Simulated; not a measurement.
# Ta2O5, r2SCAN: a self-consistent calculation at fixed positions

Program: an electronic-structure code (development build), plane waves with its own PAW datasets. The cell is strained, with displaced atoms. It was generated, and needn't be a real material.

## Input

Lengths are in Å, energies in eV and positions fractional. Keys for the starting density, mixing and convergence are left out.

```yaml
crystal:
  lattice:
    - [2.67801529, 2.35767567, -0.08040452]
    - [2.60842694, -2.28029639, -0.00847823]
    - [1.94423529, 0.11218616, -5.7545143]
  atoms:
    - { symbol: Ta, position: [0.22556739, 0.22350525, 0.73057541] }
    - { symbol: Ta, position: [0.78558869, 0.77460066, 0.26563353] }
    - { symbol: O, position: [0.35530095, 0.02211981, 0.06742142] }
    - { symbol: O, position: [0.97641712, 0.65024528, 0.9382752] }
    - { symbol: O, position: [0.7760467, 0.41355496, 0.67390339] }
    - { symbol: O, position: [0.60458905, 0.23226558, 0.3167848] }
    - { symbol: O, position: [0.21457659, 0.80596377, 0.4970319] }
kpoints:
  mp_grid: { grid: [5, 5, 3], shift: [0.0, 0.0, 0.0] }
magnetization:
  spin_polarized: false
scf:
  occupations: { method: fermi_dirac, width: 0.1476 }
  lower_state_search: "off"
hamiltonian:
  pseudopotentials: { kind: paw }
  xc: r2scan
basis:
  ecutwfc: 500
```

## Result

- Free energy: -22733.7775 eV per cell, -3247.6825 eV per atom (its zero depends on the PAW datasets)
- Energy extrapolated to zero smearing: -22733.7732 eV per cell
- Valence electrons: 56
- k-points at the start of the run: 38
- Spin: not polarised

Electrons near each atom are the smooth valence density's integral over a sphere (radii in Å: Ta 1.40, O 0.95). The spheres may overlap, only waves up to 11 Å⁻¹ are summed, and the values aren't ionic charges.

| Atom | Electrons |
|---|---|
| Ta 1 | 11.72 |
| Ta 2 | 12.02 |
| O 3 | 5.74 |
| O 4 | 5.79 |
| O 5 | 5.98 |
| O 6 | 6.07 |
| O 7 | 5.82 |

Long-wave Fourier components of the smooth valence density, as its integral over the cell times exp(-iG·r), in electrons:

| h k l | d, Å | Re | Im |
|---|---|---|---|
| 0 0 1 | 5.719 | -2.29 | -0.47 |
| 1 0 0 | 3.424 | 2.56 | -0.20 |
| 0 1 0 | 3.362 | 2.30 | 0.52 |
| 1 0 1 | 3.332 | 11.9 | 5.35 |
| 0 1 1 | 3.199 | 11.1 | -5.28 |
| 0 0 2 | 2.860 | -6.81 | -0.66 |
| 0 1 -1 | 2.669 | -6.35 | 7.80 |
| 1 0 -1 | 2.657 | -6.54 | -7.08 |
| 1 1 1 | 2.628 | -1.98 | 0.35 |
| 1 0 2 | 2.532 | -1.70 | -7.93 |
| 1 1 0 | 2.490 | -7.54 | -0.45 |
| 0 1 2 | 2.439 | -1.42 | 7.95 |
| 1 -1 0 | 2.317 | -2.43 | -14.2 |
| 1 1 2 | 2.298 | -3.20 | 0.14 |

This state isn't known to be the ground state.
